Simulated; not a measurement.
# Li6Pr2Ti4, PBE +U: a self-consistent calculation at fixed positions

Program: an electronic-structure code (development build), plane waves with its own PAW datasets. The cell is a known structure type with other elements put in, at an estimated volume. It was generated, and needn't be a real material.

## Input

Lengths are in Å, energies in eV and positions fractional. Keys for the starting density, mixing and convergence are left out.

```yaml
crystal:
  lattice:
    - [0.0, 7.21056441, 0.0]
    - [-2.08151263, 3.60528221, 6.63183312]
    - [2.08151263, 3.60528221, 6.63183312]
  atoms:
    - { symbol: Li, position: [0.01135, 0.32205, 0.32195] }
    - { symbol: Li, position: [0.51135, 0.82205, 0.82195] }
    - { symbol: Li, position: [0.48865, 0.17795, 0.17805] }
    - { symbol: Li, position: [0.98865, 0.67795, 0.67805] }
    - { symbol: Li, position: [0.25, 0.75, 0.75] }
    - { symbol: Li, position: [0.75, 0.25, 0.25] }
    - { symbol: Pr, position: [0.0, 0.0, 0.0], spin: 2.0 }
    - { symbol: Pr, position: [0.5, 0.5, 0.5], spin: 2.0 }
    - { symbol: Ti, position: [0.207255, 0.126145, 0.126045], spin: 1.0 }
    - { symbol: Ti, position: [0.707255, 0.626145, 0.626045], spin: 1.0 }
    - { symbol: Ti, position: [0.292745, 0.373855, 0.373955], spin: 1.0 }
    - { symbol: Ti, position: [0.792745, 0.873855, 0.873955], spin: 1.0 }
kpoints:
  mp_grid: { grid: [3, 5, 5], shift: [0.5, 0.5, 0.5] }
magnetization:
  spin_polarized: true
scf:
  occupations: { method: fermi_dirac, width: 0.013 }
hamiltonian:
  pseudopotentials: { kind: paw }
  xc: pbe
  hubbard:
    projectors: all-electron-ortho-atomic
    sites:
      - { species: Pr, l: f, u_eff: 2.46 }
      - { species: Ti, l: d, u_eff: 1.42 }
basis:
  ecutwfc: 420
```

## Result

- Free energy: -25081.1116 eV per cell, -2090.0926 eV per atom (its zero depends on the PAW datasets)
- Energy extrapolated to zero smearing: -25081.1090 eV per cell
- Valence electrons: 92
- k-points at the start of the run: 38 (the crystal's symmetry wasn't imposed)
- Spin: collinear
- Total spin moment of the cell: about 0.0 μB

Electrons near each atom are the smooth valence density's integral over a sphere (radii in Å: Li 1.40, Pr 1.40, Ti 1.40). The spheres may overlap, only waves up to 11 Å⁻¹ are summed, and the values aren't ionic charges. The spin moments are the program's own, from other spheres that don't overlap.

| Atom | Electrons | Spin moment, μB |
|---|---|---|
| Li 1 | 3.18 | 0.00 |
| Li 2 | 3.18 | 0.00 |
| Li 3 | 3.18 | 0.00 |
| Li 4 | 3.18 | 0.00 |
| Li 5 | 3.04 | 0.02 |
| Li 6 | 3.04 | -0.02 |
| Pr 7 | 10.68 | -2.03 |
| Pr 8 | 10.68 | 2.03 |
| Ti 9 | 10.88 | 1.53 |
| Ti 10 | 10.88 | -1.53 |
| Ti 11 | 10.88 | 1.52 |
| Ti 12 | 10.88 | -1.52 |

Long-wave Fourier components of the smooth valence density, as its integral over the cell times exp(-iG·r), in electrons:

| h k l | d, Å | Re | Im |
|---|---|---|---|
| 0 1 1 | 6.632 | 8.93 | 0.01 |
| 1 0 1 | 3.605 | -2.47 | -0.01 |
| 1 1 0 | 3.605 | -2.49 | -0.01 |
| 2 1 1 | 3.605 | -2.44 | 0.01 |
| 0 2 2 | 3.316 | -16.6 | 0.00 |
| 1 1 2 | 3.167 | -10.3 | 0.01 |
| 1 2 1 | 3.167 | -10.3 | 0.01 |
| 1 0 -1 | 3.167 | 31.7 | 0.00 |
| 1 -1 0 | 3.167 | 31.7 | 0.00 |
| 2 2 2 | 3.167 | 31.7 | -0.01 |
| 2 0 0 | 3.167 | -10.1 | 0.03 |
| 1 2 3 | 2.441 | 19.2 | -0.01 |
| 1 3 2 | 2.441 | 19.2 | -0.01 |
| 1 -2 -1 | 2.441 | 29.0 | 0.01 |

This state isn't known to be the ground state. An open f shell has many self-consistent states, and a run often ends in a higher one.
